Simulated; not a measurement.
# HgC4F6, PBE: a self-consistent calculation at fixed positions

Program: an electronic-structure code (development build), plane waves with its own PAW datasets. The cell is strained, with displaced atoms. It was generated, and needn't be a real material.

## Input

Lengths are in Å, energies in eV and positions fractional. Keys for the starting density, mixing and convergence are left out.

```yaml
crystal:
  lattice:
    - [4.937612, 0.099879, -0.016783]
    - [-1.5748, 5.400556, -0.092125]
    - [-2.173501, -2.460245, 5.73606]
  atoms:
    - { symbol: Hg, position: [0.000159, 0.999959, 0.000525] }
    - { symbol: C, position: [0.212801, 0.131946, 0.812818] }
    - { symbol: C, position: [0.78895, 0.874201, 0.192621] }
    - { symbol: F, position: [0.383237, 0.007159, 0.741481] }
    - { symbol: F, position: [0.617467, 0.988941, 0.254959] }
    - { symbol: C, position: [0.200627, 0.327306, 0.743758] }
    - { symbol: C, position: [0.803891, 0.673159, 0.264478] }
    - { symbol: F, position: [0.333072, 0.407528, 0.612235] }
    - { symbol: F, position: [0.669772, 0.584813, 0.388555] }
    - { symbol: F, position: [0.025249, 0.456818, 0.783787] }
    - { symbol: F, position: [0.968717, 0.536574, 0.214226] }
kpoints:
  mp_grid: { grid: [4, 4, 3], shift: [0.5, 0.5, 0.0] }
magnetization:
  spin_polarized: false
scf:
  occupations: { method: fermi_dirac }
  lower_state_search: "off"
hamiltonian:
  pseudopotentials: { kind: paw }
  xc: pbe
basis:
  ecutwfc: 420
```

## Result

- Free energy: -19659.3197 eV per cell, -1787.2109 eV per atom (its zero depends on the PAW datasets)
- Energy extrapolated to zero smearing: -19659.3197 eV per cell
- Valence electrons: 78
- k-points at the start of the run: 24
- Spin: not polarised

Electrons near each atom are the smooth valence density's integral over a sphere (radii in Å: Hg 1.40, C 1.06, F 0.96). The spheres may overlap, only waves up to 11 Å⁻¹ are summed, and the values aren't ionic charges.

| Atom | Electrons |
|---|---|
| Hg 1 | 18.80 |
| C 2 | 4.89 |
| C 3 | 5.02 |
| F 4 | 6.84 |
| F 5 | 6.91 |
| C 6 | 5.44 |
| C 7 | 5.43 |
| F 8 | 6.81 |
| F 9 | 6.84 |
| F 10 | 6.87 |
| F 11 | 6.87 |

Long-wave Fourier components of the smooth valence density, as its integral over the cell times exp(-iG·r), in electrons:

| h k l | d, Å | Re | Im |
|---|---|---|---|
| 0 0 1 | 5.684 | 11.6 | -0.04 |
| 0 1 0 | 4.967 | 7.74 | -0.44 |
| 0 1 -1 | 4.834 | 5.31 | -0.05 |
| 1 0 -1 | 4.511 | -4.47 | 0.07 |
| 1 0 0 | 4.271 | 15.7 | 0.24 |
| 1 -1 0 | 4.143 | 15.5 | -0.23 |
| 1 -1 -1 | 3.507 | 7.16 | 0.37 |
| 1 -1 1 | 3.208 | 4.28 | 0.39 |
| 1 1 -1 | 3.193 | 6.92 | 0.11 |
| 0 1 1 | 3.159 | 32.9 | -0.06 |
| 1 0 -2 | 3.080 | 14.4 | -0.39 |
| 0 1 -2 | 3.058 | 12.1 | 0.43 |
| 1 0 1 | 2.859 | 41.0 | -0.23 |
| 0 0 2 | 2.842 | -13.1 | -0.13 |

This state isn't known to be the ground state.
